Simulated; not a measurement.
# MnH3Gd, PBE +U: a self-consistent calculation at fixed positions

Program: an electronic-structure code (development build), plane waves with its own PAW datasets. The cell is a known structure type with other elements put in, at an estimated volume. It was generated, and needn't be a real material.

## Input

Lengths are in Å, energies in eV and positions fractional. Keys for the starting density, mixing and convergence are left out.

```yaml
crystal:
  lattice:
    - [3.75595125, 0.0, 0.0]
    - [0.0, 3.75595125, 0.0]
    - [0.0, 0.0, 3.75595125]
  atoms:
    - { symbol: Mn, position: [0.0, 0.0, 0.0] }
    - { symbol: H, position: [0.5, 0.0, 0.0] }
    - { symbol: H, position: [0.0, 0.5, 0.0] }
    - { symbol: H, position: [0.0, 0.0, 0.5] }
    - { symbol: Gd, position: [0.5, 0.5, 0.5] }
kpoints:
  mp_grid: { grid: [5, 5, 5], shift: [0.5, 0.5, 0.5] }
magnetization:
  spin_polarized: true
scf:
  occupations: { method: fermi_dirac }
hamiltonian:
  pseudopotentials: { kind: paw }
  xc: pbe
  hubbard:
    projectors: atomic
    sites:
      - { species: Gd, l: f, u_eff: 3.92 }
      - { species: Mn, l: d, u_eff: 1.31 }
basis:
  ecutwfc: 420
```

## Result

- Free energy: -13279.0593 eV per cell, -2655.8119 eV per atom (its zero depends on the PAW datasets)
- Energy extrapolated to zero smearing: -13279.0354 eV per cell
- Valence electrons: 36
- k-points at the start of the run: 10
- Spin: collinear
- Total spin moment of the cell: about -4.8 μB

Electrons near each atom are the smooth valence density's integral over a sphere (radii in Å: Mn 1.40, H 0.66, Gd 1.40). The spheres may overlap, only waves up to 11 Å⁻¹ are summed, and the values aren't ionic charges. The spin moments are the program's own, from other spheres that don't overlap.

| Atom | Electrons | Spin moment, μB |
|---|---|---|
| Mn 1 | 14.55 | 2.40 |
| H 2 | 0.65 | 0.00 |
| H 3 | 0.65 | 0.00 |
| H 4 | 0.65 | 0.00 |
| Gd 5 | 15.66 | -7.19 |

Long-wave Fourier components of the smooth valence density, as its integral over the cell times exp(-iG·r), in electrons:

| h k l | d, Å | Re | Im |
|---|---|---|---|
| 0 0 1 | 3.756 | 0.25 | 0.00 |
| 0 1 0 | 3.756 | 0.25 | 0.00 |
| 1 0 0 | 3.756 | 0.25 | 0.00 |
| 0 1 1 | 2.656 | 18.2 | 0.00 |
| 0 1 -1 | 2.656 | 18.2 | 0.00 |
| 1 0 1 | 2.656 | 18.2 | 0.00 |
| 1 0 -1 | 2.656 | 18.2 | 0.00 |
| 1 1 0 | 2.656 | 18.2 | 0.00 |
| 1 -1 0 | 2.656 | 18.2 | 0.00 |
| 1 1 1 | 2.168 | -0.63 | 0.00 |
| 1 1 -1 | 2.168 | -0.63 | 0.00 |
| 1 -1 1 | 2.168 | -0.63 | 0.00 |
| 1 -1 -1 | 2.168 | -0.63 | 0.00 |
| 0 0 2 | 1.878 | 14.0 | 0.00 |

This state isn't known to be the ground state.
